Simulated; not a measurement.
# MnBi2Te4, PBE: a self-consistent calculation at fixed positions

Program: an electronic-structure code (development build), plane waves with its own PAW datasets. The cell is strained, with displaced atoms. It was generated, and needn't be a real material.

## Input

Lengths are in Å, energies in eV and positions fractional. Keys for the starting density, mixing and convergence are left out.

```yaml
crystal:
  lattice:
    - [2.158002, 3.891782, -0.006289]
    - [-2.117876, 3.868616, -0.080168]
    - [0.219099, -2.743871, 13.658909]
  atoms:
    - { symbol: Mn, position: [0.955599, 0.029749, 0.992116] }
    - { symbol: Bi, position: [0.410269, 0.42358, 0.2922] }
    - { symbol: Bi, position: [0.526878, 0.577682, 0.704996] }
    - { symbol: Te, position: [0.144938, 0.1059, 0.404785] }
    - { symbol: Te, position: [0.87783, 0.85697, 0.603781] }
    - { symbol: Te, position: [0.274805, 0.277504, 0.867093] }
    - { symbol: Te, position: [0.692268, 0.715753, 0.129592] }
kpoints:
  mp_grid: { grid: [5, 5, 2], shift: [0.5, 0.0, 0.0] }
magnetization:
  spin_polarized: false
scf:
  occupations: { method: fermi_dirac }
  lower_state_search: "off"
hamiltonian:
  pseudopotentials: { kind: paw }
  xc: pbe
basis:
  ecutwfc: 420
```

## Result

- Free energy: -56609.2200 eV per cell, -8087.0314 eV per atom (its zero depends on the PAW datasets)
- Energy extrapolated to zero smearing: -56609.0286 eV per cell
- Valence electrons: 109
- k-points at the start of the run: 26
- Spin: not polarised

Electrons near each atom are the smooth valence density's integral over a sphere (radii in Å: Mn 1.40, Bi 1.40, Te 1.40). The spheres may overlap, only waves up to 11 Å⁻¹ are summed, and the values aren't ionic charges.

| Atom | Electrons |
|---|---|
| Mn 1 | 13.80 |
| Bi 2 | 12.74 |
| Bi 3 | 12.82 |
| Te 4 | 14.11 |
| Te 5 | 14.18 |
| Te 6 | 14.00 |
| Te 7 | 13.99 |

Long-wave Fourier components of the smooth valence density, as its integral over the cell times exp(-iG·r), in electrons:

| h k l | d, Å | Re | Im |
|---|---|---|---|
| 0 0 1 | 13.621 | 2.82 | 1.55 |
| 0 0 2 | 6.811 | -1.59 | 0.45 |
| 0 0 3 | 4.540 | 16.2 | 1.05 |
| 1 1 -1 | 3.870 | 1.97 | -2.47 |
| 1 1 0 | 3.795 | 3.11 | 0.97 |
| 1 0 0 | 3.752 | 2.73 | -1.91 |
| 0 1 0 | 3.697 | 5.80 | -0.36 |
| 0 1 -1 | 3.692 | 2.02 | -3.60 |
| 1 0 -1 | 3.687 | 0.71 | 3.05 |
| 1 1 -2 | 3.655 | -1.68 | -1.58 |
| 1 0 1 | 3.552 | -0.46 | 6.67 |
| 1 1 1 | 3.474 | -10.2 | 0.73 |
| 0 1 1 | 3.455 | -1.06 | -3.05 |
| 0 1 -2 | 3.444 | -9.48 | -4.99 |

This state isn't known to be the ground state.
